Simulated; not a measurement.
# BHf2P2, a composed functional: a self-consistent calculation at fixed positions

Program: an electronic-structure code (development build), plane waves with its own PAW datasets. The cell is a known structure type with other elements put in, at an estimated volume. It was generated, and needn't be a real material.

## Input

Lengths are in Å, energies in eV and positions fractional. Keys for the starting density, mixing and convergence are left out.

```yaml
crystal:
  lattice:
    - [0.0, 3.680647, 0.0]
    - [3.680647, 0.0, 0.0]
    - [1.840324, 1.840324, -5.906311]
  atoms:
    - { symbol: B, position: [0.0, 0.0, 0.0] }
    - { symbol: Hf, position: [0.34759, 0.34759, 0.30482] }
    - { symbol: Hf, position: [0.65241, 0.65241, 0.69518] }
    - { symbol: P, position: [0.13816, 0.13816, 0.72368] }
    - { symbol: P, position: [0.86184, 0.86184, 0.27632] }
kpoints:
  mp_grid: { grid: [5, 5, 3], shift: [0.0, 0.0, 0.5] }
magnetization:
  spin_polarized: false
scf:
  occupations: { method: fermi_dirac, width: 0.0189 }
  lower_state_search: "off"
hamiltonian:
  pseudopotentials: { kind: paw }
  xc:
    exchange: { pbe: { weight: 1.0, kappa: 1.275, mu: 0.1514 } }
    correlation: lda
basis:
  ecutwfc: 420
```

## Result

- Free energy: -33103.6734 eV per cell, -6620.7347 eV per atom (its zero depends on the PAW datasets)
- Energy extrapolated to zero smearing: -33103.6711 eV per cell
- Valence electrons: 65
- k-points at the start of the run: 24
- Spin: not polarised

Electrons near each atom are the smooth valence density's integral over a sphere (radii in Å: B 1.15, Hf 1.40, P 1.39). The spheres may overlap, only waves up to 11 Å⁻¹ are summed, and the values aren't ionic charges.

| Atom | Electrons |
|---|---|
| B 1 | 3.56 |
| Hf 2 | 24.14 |
| Hf 3 | 24.14 |
| P 4 | 5.58 |
| P 5 | 5.58 |

Long-wave Fourier components of the smooth valence density, as its integral over the cell times exp(-iG·r), in electrons:

| h k l | d, Å | Re | Im |
|---|---|---|---|
| 0 0 1 | 5.906 | -14.4 | 0.00 |
| 0 1 0 | 3.514 | -17.1 | 0.00 |
| 0 1 1 | 3.514 | -17.1 | 0.00 |
| 1 0 0 | 3.514 | -17.1 | 0.00 |
| 1 0 1 | 3.514 | -17.1 | 0.00 |
| 0 0 2 | 2.953 | -28.4 | 0.00 |
| 0 1 -1 | 2.689 | 29.8 | 0.00 |
| 1 0 -1 | 2.689 | 29.8 | 0.00 |
| 0 1 2 | 2.689 | 29.8 | 0.00 |
| 1 0 2 | 2.689 | 29.8 | 0.00 |
| 1 -1 0 | 2.603 | 35.1 | 0.00 |
| 1 1 1 | 2.603 | 35.1 | 0.00 |
| 1 1 2 | 2.382 | -9.21 | 0.00 |
| 1 -1 1 | 2.382 | -9.20 | 0.00 |

This state isn't known to be the ground state.
